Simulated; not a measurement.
# O8Be6Sr2, r2SCAN: a self-consistent calculation at fixed positions

Program: an electronic-structure code (development build), plane waves with its own PAW datasets. The cell is a known structure type with other elements put in, at an estimated volume, with no exact symmetry. It was generated, and needn't be a real material.

## Input

Lengths are in Å, energies in eV and positions fractional. Keys for the starting density, mixing and convergence are left out.

```yaml
crystal:
  lattice:
    - [4.67132183, -0.01738359, 0.02613159]
    - [-2.35071521, 4.14804991, -0.05751422]
    - [0.05077345, -0.09972095, 9.1786414]
  atoms:
    - { symbol: O, position: [0.674461, 0.312435, 0.240871] }
    - { symbol: O, position: [0.346786, 0.688241, 0.749988] }
    - { symbol: Be, position: [0.011209, 0.981297, 0.994016] }
    - { symbol: Be, position: [0.028202, 0.999786, 0.47636] }
    - { symbol: O, position: [0.657901, 0.981731, 0.998895] }
    - { symbol: O, position: [0.390135, 0.334385, 0.489126] }
    - { symbol: O, position: [0.021001, 0.686837, 0.0346] }
    - { symbol: O, position: [0.573174, 0.960689, 0.491317] }
    - { symbol: O, position: [0.329173, 0.348341, 0.000446] }
    - { symbol: O, position: [0.021655, 0.645053, 0.487137] }
    - { symbol: Sr, position: [0.312105, 0.672582, 0.258328] }
    - { symbol: Sr, position: [0.704167, 0.333344, 0.757087] }
    - { symbol: Be, position: [0.342223, 0.65445, 0.579467] }
    - { symbol: Be, position: [0.337674, 0.663582, 0.926166] }
    - { symbol: Be, position: [0.663514, 0.30258, 0.071469] }
    - { symbol: Be, position: [0.659868, 0.335968, 0.419025] }
kpoints:
  mp_grid: { grid: [5, 4, 2], shift: [0.5, 0.0, 0.0] }
magnetization:
  spin_polarized: false
scf:
  occupations: { method: fermi_dirac }
  lower_state_search: "off"
hamiltonian:
  pseudopotentials: { kind: paw }
  xc: r2scan
basis:
  ecutwfc: 500
```

## Result

- Free energy: -12241.4304 eV per cell, -765.0894 eV per atom (its zero depends on the PAW datasets)
- Energy extrapolated to zero smearing: -12241.4304 eV per cell
- Valence electrons: 80
- k-points at the start of the run: 22
- Spin: not polarised

Electrons near each atom are the smooth valence density's integral over a sphere (radii in Å: O 0.95, Be 1.31, Sr 1.40). The spheres may overlap, only waves up to 11 Å⁻¹ are summed, and the values aren't ionic charges.

| Atom | Electrons |
|---|---|
| O 1 | 5.83 |
| O 2 | 5.82 |
| Be 3 | 4.26 |
| Be 4 | 2.70 |
| O 5 | 5.87 |
| O 6 | 5.92 |
| O 7 | 5.86 |
| O 8 | 5.81 |
| O 9 | 5.82 |
| O 10 | 5.84 |
| Sr 11 | 8.09 |
| Sr 12 | 7.99 |
| Be 13 | 4.39 |
| Be 14 | 4.07 |
| Be 15 | 3.95 |
| Be 16 | 5.02 |

Long-wave Fourier components of the smooth valence density, as the integral over the cell of the density times exp(-iG·r), in electrons:

| h k l | d, Å | Re | Im |
|---|---|---|---|
| 0 0 1 | 9.177 | 0.29 | -2.73 |
| 0 0 2 | 4.588 | 12.4 | 1.00 |
| 0 1 0 | 4.138 | -10.9 | 2.26 |
| 1 -1 0 | 4.080 | -17.5 | -0.75 |
| 1 0 0 | 4.056 | -13.8 | -2.27 |
| 0 1 -1 | 3.804 | 0.60 | -0.95 |
| 1 -1 1 | 3.757 | 0.65 | 3.32 |
| 0 1 1 | 3.743 | 1.48 | -0.23 |
| 1 0 -1 | 3.711 | 4.41 | 2.74 |
| 1 0 1 | 3.708 | 2.06 | 0.54 |
| 1 -1 -1 | 3.701 | 4.85 | 1.30 |
| 0 1 -2 | 3.107 | 7.31 | 0.99 |
| 1 -1 2 | 3.080 | 8.69 | -0.95 |
| 0 0 3 | 3.059 | -1.17 | -5.72 |

This state isn't known to be the ground state.
